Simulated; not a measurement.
# Cl2Na6, r2SCAN: a self-consistent calculation at fixed positions

Program: an electronic-structure code (development build), plane waves with its own PAW datasets. The cell is a known structure type with other elements put in, at an estimated volume, with no exact symmetry. It was generated, and needn't be a real material.

## Input

Lengths are in Å, energies in eV and positions fractional. Keys for the starting density, mixing and convergence are left out.

```yaml
crystal:
  lattice:
    - [5.2515517, 0.04394066, -0.04321141]
    - [-2.58772215, 4.54354461, -0.00548502]
    - [-0.0762829, -0.05522136, 9.13813883]
  atoms:
    - { symbol: Cl, position: [0.303414, 0.629632, 0.234378] }
    - { symbol: Cl, position: [0.724188, 0.371146, 0.751395] }
    - { symbol: Na, position: [0.982937, 0.012955, 0.288577] }
    - { symbol: Na, position: [0.98314, 0.991672, 0.767656] }
    - { symbol: Na, position: [0.285358, 0.686325, 0.598653] }
    - { symbol: Na, position: [0.692432, 0.306517, 0.068812] }
    - { symbol: Na, position: [0.385182, 0.637817, 0.899333] }
    - { symbol: Na, position: [0.716887, 0.379258, 0.397344] }
kpoints:
  mp_grid: { grid: [4, 4, 2], shift: [0.0, 0.5, 0.5] }
magnetization:
  spin_polarized: false
scf:
  occupations: { method: fermi_dirac }
  lower_state_search: "off"
hamiltonian:
  pseudopotentials: { kind: paw }
  xc: r2scan
basis:
  ecutwfc: 500
```

## Result

- Free energy: -11103.2474 eV per cell, -1387.9059 eV per atom (its zero depends on the PAW datasets)
- Energy extrapolated to zero smearing: -11103.2081 eV per cell
- Valence electrons: 68
- k-points at the start of the run: 16
- Spin: not polarised

Electrons near each atom are the smooth valence density's integral over a sphere (radii in Å: Cl 1.28, Na 1.40). The spheres may overlap, only waves up to 11 Å⁻¹ are summed, and the values aren't ionic charges.

| Atom | Electrons |
|---|---|
| Cl 1 | 6.18 |
| Cl 2 | 6.20 |
| Na 3 | 8.24 |
| Na 4 | 8.26 |
| Na 5 | 8.22 |
| Na 6 | 8.21 |
| Na 7 | 8.24 |
| Na 8 | 8.22 |

Long-wave Fourier components of the smooth valence density, as its integral over the cell times exp(-iG·r), in electrons:

| h k l | d, Å | Re | Im |
|---|---|---|---|
| 0 0 1 | 9.137 | 0.44 | 1.52 |
| 1 0 0 | 4.584 | 1.09 | 3.93 |
| 0 0 2 | 4.568 | -12.4 | 5.84 |
| 0 1 0 | 4.565 | -7.83 | 0.26 |
| 1 -1 0 | 4.519 | -6.30 | 2.88 |
| 1 0 -1 | 4.131 | -10.1 | 3.11 |
| 0 1 -1 | 4.103 | 6.10 | -2.67 |
| 1 0 1 | 4.065 | -0.69 | 0.70 |
| 0 1 1 | 4.064 | -7.87 | -2.73 |
| 1 -1 -1 | 4.064 | 4.97 | 2.49 |
| 1 -1 1 | 4.037 | -1.76 | 3.83 |
| 1 0 -2 | 3.269 | -9.81 | -1.01 |
| 0 1 -2 | 3.248 | -13.7 | -2.16 |
| 1 -1 -2 | 3.226 | -14.0 | -13.5 |

This state isn't known to be the ground state.
